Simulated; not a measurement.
# Rh4Pr2, r2SCAN +U: a self-consistent calculation at fixed positions

Program: an electronic-structure code (development build), plane waves with its own PAW datasets. The cell is a known structure type with other elements put in, then strained and with its atoms displaced. It was generated, and needn't be a real material.

## Input

Lengths are in Å, energies in eV and positions fractional. Keys for the starting density, mixing and convergence are left out.

```yaml
crystal:
  lattice:
    - [-0.009677, 3.714437, 3.725745]
    - [3.572293, -0.01555, 3.731618]
    - [3.630844, 3.778861, -0.074101]
  atoms:
    - { symbol: Rh, position: [0.635567, 0.61154, 0.613245] }
    - { symbol: Rh, position: [0.123954, 0.633786, 0.613803] }
    - { symbol: Rh, position: [0.610019, 0.593797, 0.150785] }
    - { symbol: Rh, position: [0.625391, 0.140899, 0.641971] }
    - { symbol: Pr, position: [0.992202, 0.017256, 0.983831] }
    - { symbol: Pr, position: [0.232542, 0.257289, 0.240748] }
kpoints:
  mp_grid: { grid: [4, 4, 4], shift: [0.5, 0.0, 0.5] }
magnetization:
  spin_polarized: false
scf:
  occupations: { method: gaussian, width: 0.0756 }
hamiltonian:
  pseudopotentials: { kind: paw }
  xc: r2scan
  hubbard:
    projectors: all-electron-ortho-atomic
    sites: [{ species: Pr, l: f, u_eff: 7.24 }]
basis:
  ecutwfc: 500
```

## Result

- Free energy: -39556.9073 eV per cell, -6592.8179 eV per atom (its zero depends on the PAW datasets)
- Energy extrapolated to zero smearing: -39556.9041 eV per cell
- Valence electrons: 94
- k-points at the start of the run: 32
- Spin: not polarised

Electrons near each atom are the smooth valence density's integral over a sphere (radii in Å: Rh 1.40, Pr 1.40). The spheres may overlap, only waves up to 11 Å⁻¹ are summed, and the values aren't ionic charges.

| Atom | Electrons |
|---|---|
| Rh 1 | 16.65 |
| Rh 2 | 16.61 |
| Rh 3 | 16.61 |
| Rh 4 | 16.66 |
| Pr 5 | 10.61 |
| Pr 6 | 10.63 |

Eigenvalues of the Hubbard occupation matrices (for one spin):

- Pr 5 4f: 0.01 0.01 0.01 0.01 0.01 0.01 0.99
- Pr 6 4f: 0.01 0.01 0.01 0.01 0.01 0.01 0.99

Long-wave Fourier components of the smooth valence density, as its integral over the cell times exp(-iG·r), in electrons:

| h k l | d, Å | Re | Im |
|---|---|---|---|
| 0 0 1 | 4.356 | -12.2 | 9.77 |
| 0 1 0 | 4.263 | -14.1 | 6.59 |
| 1 0 0 | 4.258 | -9.95 | 11.0 |
| 1 1 1 | 4.243 | -12.9 | -8.78 |
| 1 1 0 | 3.765 | 5.73 | -0.46 |
| 1 0 1 | 3.753 | -1.38 | -0.11 |
| 0 1 1 | 3.606 | 4.21 | -0.26 |
| 0 1 -1 | 2.687 | 9.67 | -6.08 |
| 2 1 1 | 2.631 | 8.32 | 1.04 |
| 1 0 -1 | 2.628 | 9.07 | -2.14 |
| 1 1 2 | 2.617 | 8.30 | -1.89 |
| 1 -1 0 | 2.584 | 8.40 | -2.49 |
| 1 2 1 | 2.580 | 8.67 | 3.90 |
| 1 1 -1 | 2.288 | 16.4 | -12.6 |

This state isn't known to be the ground state.
